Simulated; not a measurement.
# Ba2Zn2S2B2, PBE: a self-consistent calculation at fixed positions

Program: an electronic-structure code (development build), plane waves with its own PAW datasets. The cell is a known structure type with other elements put in, at an estimated volume. It was generated, and needn't be a real material.

## Input

Lengths are in Å, energies in eV and positions fractional. Keys for the starting density, mixing and convergence are left out.

```yaml
crystal:
  lattice:
    - [3.993822, 0.0, 0.0]
    - [1.996911, -6.478834, 0.0]
    - [0.0, 0.0, -6.16679]
  atoms:
    - { symbol: Ba, position: [0.39205, 0.2159, 0.75] }
    - { symbol: Ba, position: [0.60795, 0.7841, 0.25] }
    - { symbol: Zn, position: [0.09778, 0.80444, 0.75] }
    - { symbol: Zn, position: [0.90222, 0.19556, 0.25] }
    - { symbol: S, position: [0.69394, 0.61212, 0.75] }
    - { symbol: S, position: [0.30606, 0.38788, 0.25] }
    - { symbol: B, position: [0.0, 0.0, 0.0] }
    - { symbol: B, position: [0.0, 0.0, 0.5] }
kpoints:
  mp_grid: { grid: [5, 3, 3], shift: [0.5, 0.0, 0.0] }
magnetization:
  spin_polarized: false
scf:
  occupations: { method: cold, width: 0.1355 }
  lower_state_search: "off"
hamiltonian:
  pseudopotentials: { kind: paw }
  xc: pbe
basis:
  ecutwfc: 420
```

## Result

- Free energy: -20653.4390 eV per cell, -2581.6799 eV per atom (its zero depends on the PAW datasets)
- Energy extrapolated to zero smearing: -20653.4371 eV per cell
- Valence electrons: 62
- k-points at the start of the run: 16
- Spin: not polarised

Electrons near each atom are the smooth valence density's integral over a sphere (radii in Å: Ba 1.40, Zn 1.40, S 1.32, B 1.15). The spheres may overlap, only waves up to 11 Å⁻¹ are summed, and the values aren't ionic charges.

| Atom | Electrons |
|---|---|
| Ba 1 | 7.45 |
| Ba 2 | 7.45 |
| Zn 3 | 11.82 |
| Zn 4 | 11.82 |
| S 5 | 5.34 |
| S 6 | 5.34 |
| B 7 | 2.67 |
| B 8 | 2.67 |

Long-wave Fourier components of the smooth valence density, as its integral over the cell times exp(-iG·r), in electrons:

| h k l | d, Å | Re | Im |
|---|---|---|---|
| 0 1 0 | 6.479 | 7.95 | 0.00 |
| 0 1 1 | 4.467 | -12.8 | 0.00 |
| 0 1 -1 | 4.467 | 12.8 | 0.00 |
| 1 0 0 | 3.817 | 8.96 | 0.00 |
| 1 1 0 | 3.817 | 8.96 | 0.00 |
| 1 0 1 | 3.245 | 9.30 | 0.00 |
| 1 0 -1 | 3.245 | -9.30 | 0.00 |
| 1 1 1 | 3.245 | -9.30 | 0.00 |
| 1 1 -1 | 3.245 | 9.30 | 0.00 |
| 0 2 0 | 3.239 | -16.7 | 0.00 |
| 0 0 2 | 3.083 | -26.6 | 0.00 |
| 1 2 0 | 2.932 | 5.68 | 0.00 |
| 1 -1 0 | 2.932 | 5.69 | 0.00 |
| 0 2 1 | 2.868 | -3.12 | 0.00 |

This state isn't known to be the ground state.
